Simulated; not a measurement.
# O6Be4Te, a composed functional: a self-consistent calculation at fixed positions

Program: an electronic-structure code (development build), plane waves with its own PAW datasets. The cell is a crystal's, with a point defect. It was generated, and needn't be a real material.

## Input

Lengths are in Å, energies in eV and positions fractional. Keys for the starting density, mixing and convergence are left out.

```yaml
crystal:
  lattice:
    - [0.264887, 3.856948, 3.762774]
    - [3.78741, 0.168357, 3.859304]
    - [3.994926, 4.160994, -0.039159]
  atoms:
    - { symbol: O, position: [0.774778, 0.741623, 0.750277] }
    - { symbol: O, position: [0.788177, 0.227504, 0.243208] }
    - { symbol: O, position: [0.73132, 0.238313, 0.75234] }
    - { symbol: O, position: [0.228609, 0.732353, 0.769913] }
    - { symbol: O, position: [0.714891, 0.757152, 0.268585] }
    - { symbol: O, position: [0.252778, 0.258403, 0.745874] }
    - { symbol: Be, position: [0.641498, 0.597551, 0.660997] }
    - { symbol: Be, position: [0.139861, 0.636678, 0.617821] }
    - { symbol: Be, position: [0.649412, 0.639722, 0.093064] }
    - { symbol: Be, position: [0.607585, 0.11098, 0.643953] }
    - { symbol: Te, position: [0.026571, 0.989563, 0.985047] }
kpoints:
  mp_grid: { grid: [4, 4, 4], shift: [0.0, 0.5, 0.5] }
magnetization:
  spin_polarized: false
scf:
  occupations: { method: fermi_dirac }
  lower_state_search: "off"
hamiltonian:
  pseudopotentials: { kind: paw }
  xc: { exchange: rpbe, correlation: pbe }
basis:
  ecutwfc: 420
```

## Result

- Free energy: -10782.3683 eV per cell, -980.2153 eV per atom (its zero depends on the PAW datasets)
- Energy extrapolated to zero smearing: -10782.3683 eV per cell
- Valence electrons: 60
- k-points at the start of the run: 32
- Spin: not polarised

Electrons near each atom are the smooth valence density's integral over a sphere (radii in Å: O 0.95, Be 1.31, Te 1.40). The spheres may overlap, only waves up to 11 Å⁻¹ are summed, and the values aren't ionic charges.

| Atom | Electrons |
|---|---|
| O 1 | 6.00 |
| O 2 | 5.82 |
| O 3 | 5.84 |
| O 4 | 5.99 |
| O 5 | 5.74 |
| O 6 | 5.97 |
| Be 7 | 3.75 |
| Be 8 | 4.24 |
| Be 9 | 3.28 |
| Be 10 | 4.71 |
| Te 11 | 15.15 |

Long-wave Fourier components of the smooth valence density, as its integral over the cell times exp(-iG·r), in electrons:

| h k l | d, Å | Re | Im |
|---|---|---|---|
| 0 0 1 | 4.633 | 11.2 | 13.6 |
| 1 1 1 | 4.576 | 7.60 | -1.59 |
| 0 1 0 | 4.314 | 10.6 | 2.16 |
| 1 0 0 | 4.171 | 10.9 | 9.47 |
| 1 0 1 | 3.900 | 20.9 | -1.09 |
| 1 1 0 | 3.828 | 10.5 | 0.58 |
| 0 1 1 | 3.737 | 10.5 | 0.02 |
| 1 1 2 | 2.881 | 8.88 | -0.89 |
| 0 1 -1 | 2.783 | 8.45 | 1.45 |
| 1 2 1 | 2.699 | 0.02 | 0.16 |
| 2 1 1 | 2.684 | 7.98 | -4.80 |
| 1 0 -1 | 2.650 | 0.21 | -3.16 |
| 1 -1 0 | 2.547 | 7.63 | -0.55 |
| 1 0 2 | 2.446 | 7.31 | -7.43 |

This state isn't known to be the ground state.
